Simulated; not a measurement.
# Ag2Se4In2, PBE with spin-orbit coupling: a self-consistent calculation at fixed positions

Program: an electronic-structure code (development build), plane waves with its own PAW datasets. The cell is strained, with displaced atoms. It was generated, and needn't be a real material.

## Input

Lengths are in Å, energies in eV and positions fractional. Keys for the starting density, mixing and convergence are left out.

```yaml
crystal:
  lattice:
    - [-0.197947, 6.083611, 0.207828]
    - [6.069522, -0.197947, -0.14959]
    - [3.079302, 2.743444, -6.059482]
  atoms:
    - { symbol: Ag, position: [0.99043, 0.047729, 0.988319] }
    - { symbol: Ag, position: [0.772263, 0.302959, 0.431523] }
    - { symbol: Se, position: [0.412166, 0.373016, 0.754971] }
    - { symbol: Se, position: [0.566185, 0.089751, 0.272907] }
    - { symbol: Se, position: [0.834401, 0.858619, 0.7286] }
    - { symbol: Se, position: [0.126466, 0.587232, 0.25421] }
    - { symbol: In, position: [0.531759, 0.466441, 0.029653] }
    - { symbol: In, position: [0.177514, 0.736216, 0.532807] }
kpoints:
  mp_grid: { grid: [3, 4, 3], shift: [0.0, 0.0, 0.5] }
magnetization:
  noncollinear: true
  spin_orbit: true
scf:
  occupations: { method: fermi_dirac, width: 0.1422 }
hamiltonian:
  pseudopotentials: { kind: paw_fr }
  xc: pbe
basis:
  ecutwfc: 420
```

## Result

- Free energy: -48263.7593 eV per cell, -6032.9699 eV per atom (its zero depends on the PAW datasets)
- Energy extrapolated to zero smearing: -48263.7531 eV per cell
- Valence electrons: 128
- k-points at the start of the run: 19
- Spin: spinor wavefunctions, with every site's spin moment under 0.01 μB

Electrons near each atom are the smooth valence density's integral over a sphere (radii in Å: Ag 1.40, Se 1.40, In 1.40). The spheres may overlap, only waves up to 11 Å⁻¹ are summed, and the values aren't ionic charges.

| Atom | Electrons |
|---|---|
| Ag 1 | 17.89 |
| Ag 2 | 18.22 |
| Se 3 | 14.99 |
| Se 4 | 15.25 |
| Se 5 | 15.10 |
| Se 6 | 15.19 |
| In 7 | 11.65 |
| In 8 | 11.46 |

Long-wave Fourier components of the smooth valence density, as the integral over the cell of the density times exp(-iG·r), in electrons:

| h k l | d, Å | Re | Im |
|---|---|---|---|
| 0 0 1 | 6.074 | -2.35 | -5.58 |
| 1 0 0 | 5.571 | 5.27 | 10.3 |
| 0 1 1 | 5.519 | -1.03 | 0.28 |
| 0 1 0 | 5.324 | -1.92 | -11.5 |
| 1 0 1 | 5.291 | 0.00 | -3.93 |
| 1 -1 0 | 4.426 | -0.79 | -4.82 |
| 1 1 1 | 4.157 | 0.67 | -1.30 |
| 1 -1 -1 | 3.721 | 42.2 | -44.7 |
| 1 0 -1 | 3.473 | 0.70 | -5.49 |
| 1 1 0 | 3.452 | 30.4 | 38.8 |
| 1 -1 1 | 3.448 | 41.9 | 56.5 |
| 0 1 2 | 3.438 | 21.0 | -5.51 |
| 1 1 2 | 3.409 | 51.5 | -41.5 |
| 0 1 -1 | 3.298 | 15.2 | -6.16 |

This state isn't known to be the ground state.
